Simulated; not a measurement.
# Sr2PtN2, PBE: a self-consistent calculation at fixed positions

Program: an electronic-structure code (development build), plane waves with its own PAW datasets. The cell is a known structure type with other elements put in, then strained and with its atoms displaced. It was generated, and needn't be a real material.

## Input

Lengths are in Å, energies in eV and positions fractional. Keys for the starting density, mixing and convergence are left out.

```yaml
crystal:
  lattice:
    - [0.003985, 3.786336, -0.001367]
    - [3.789734, 0.003985, -0.007297]
    - [1.909096, 1.897453, -6.380952]
  atoms:
    - { symbol: Sr, position: [0.357615, 0.368416, 0.313563] }
    - { symbol: Sr, position: [0.692263, 0.657461, 0.706148] }
    - { symbol: Pt, position: [0.962382, 0.982823, 0.007325] }
    - { symbol: "N", position: [0.197074, 0.144261, 0.679112] }
    - { symbol: "N", position: [0.885141, 0.76398, 0.290961] }
kpoints:
  mp_grid: { grid: [5, 5, 3], shift: [0.5, 0.0, 0.0] }
magnetization:
  spin_polarized: false
scf:
  occupations: { method: gaussian, width: 0.0105 }
  lower_state_search: "off"
hamiltonian:
  pseudopotentials: { kind: paw }
  xc: pbe
basis:
  ecutwfc: 420
```

## Result

- Free energy: -20381.2885 eV per cell, -4076.2577 eV per atom (its zero depends on the PAW datasets)
- Energy extrapolated to zero smearing: -20381.2884 eV per cell
- Valence electrons: 48
- k-points at the start of the run: 38
- Spin: not polarised

Electrons near each atom are the smooth valence density's integral over a sphere (radii in Å: Sr 1.40, Pt 1.40, N 1.02). The spheres may overlap, only waves up to 11 Å⁻¹ are summed, and the values aren't ionic charges.

| Atom | Electrons |
|---|---|
| Sr 1 | 8.29 |
| Sr 2 | 8.14 |
| Pt 3 | 17.27 |
| N 4 | 4.73 |
| N 5 | 4.90 |

Long-wave Fourier components of the smooth valence density, as its integral over the cell times exp(-iG·r), in electrons:

| h k l | d, Å | Re | Im |
|---|---|---|---|
| 0 0 1 | 6.377 | 7.35 | -0.68 |
| 0 1 1 | 3.636 | 11.9 | 3.93 |
| 1 0 1 | 3.630 | 9.61 | 3.35 |
| 1 0 0 | 3.629 | 10.8 | 2.70 |
| 0 1 0 | 3.629 | 8.23 | 2.68 |
| 0 0 2 | 3.188 | -1.75 | -1.15 |
| 0 1 2 | 2.834 | 13.4 | -4.23 |
| 1 0 2 | 2.828 | 11.6 | -0.25 |
| 1 0 -1 | 2.826 | 12.3 | 4.28 |
| 0 1 -1 | 2.823 | 11.9 | 0.14 |
| 1 1 1 | 2.681 | 22.7 | 1.19 |
| 1 -1 0 | 2.676 | 22.5 | -2.58 |
| 1 1 2 | 2.475 | 5.86 | 2.70 |
| 1 -1 -1 | 2.469 | 4.57 | 2.10 |

This state isn't known to be the ground state.
